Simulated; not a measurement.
# ErSb, PBE: a self-consistent calculation at fixed positions

Program: an electronic-structure code (development build), plane waves with its own PAW datasets. The cell is strained, with displaced atoms. It was generated, and needn't be a real material.

## Input

Lengths are in Å, energies in eV and positions fractional. Keys for the starting density, mixing and convergence are left out.

```yaml
crystal:
  lattice:
    - [0.040086, 3.014425, 3.007973]
    - [3.025794, 0.020676, 3.027382]
    - [3.021231, 3.029271, 0.02524]
  atoms:
    - { symbol: Er, position: [0.050025, 0.015542, 0.949709] }
    - { symbol: Sb, position: [0.472048, 0.459739, 0.530772] }
kpoints:
  mp_grid: { grid: [5, 5, 5], shift: [0.0, 0.0, 0.0] }
magnetization:
  spin_polarized: true
scf:
  occupations: { method: tetrahedron }
hamiltonian:
  pseudopotentials: { kind: paw }
  xc: pbe
basis:
  ecutwfc: 420
```

## Result

- Free energy: -18572.9520 eV per cell, -9286.4760 eV per atom (its zero depends on the PAW datasets)
- Valence electrons: 37
- k-points at the start of the run: 63
- Spin: collinear
- Total spin moment of the cell: about 2.9 μB

Electrons near each atom are the smooth valence density's integral over a sphere (radii in Å: Er 1.40, Sb 1.40). The spheres may overlap, only waves up to 11 Å⁻¹ are summed, and the values aren't ionic charges. The spin moments are the program's own, from other spheres that don't overlap.

| Atom | Electrons | Spin moment, μB |
|---|---|---|
| Er 1 | 20.02 | 2.70 |
| Sb 2 | 13.43 | 0.04 |

Long-wave Fourier components of the smooth valence density, as its integral over the cell times exp(-iG·r), in electrons:

| h k l | d, Å | Re | Im |
|---|---|---|---|
| 1 1 1 | 3.505 | 5.95 | -3.88 |
| 0 1 0 | 3.473 | 5.97 | -4.06 |
| 0 0 1 | 3.466 | 5.13 | 6.84 |
| 1 0 0 | 3.443 | 5.10 | -6.61 |
| 1 0 1 | 3.011 | 23.4 | -0.13 |
| 1 1 0 | 3.005 | 21.3 | -2.03 |
| 0 1 1 | 3.003 | 23.0 | 3.65 |
| 1 2 1 | 2.140 | 16.3 | 0.84 |
| 1 1 2 | 2.139 | 17.0 | 2.66 |
| 2 1 1 | 2.129 | 15.7 | -1.84 |
| 0 1 -1 | 2.125 | 15.6 | -1.68 |
| 1 -1 0 | 2.114 | 16.8 | -2.82 |
| 1 0 -1 | 2.108 | 14.5 | -4.12 |
| 1 2 2 | 1.825 | 4.14 | -0.42 |

This state isn't known to be the ground state. An open f shell has many self-consistent states, and a run often ends in a higher one.
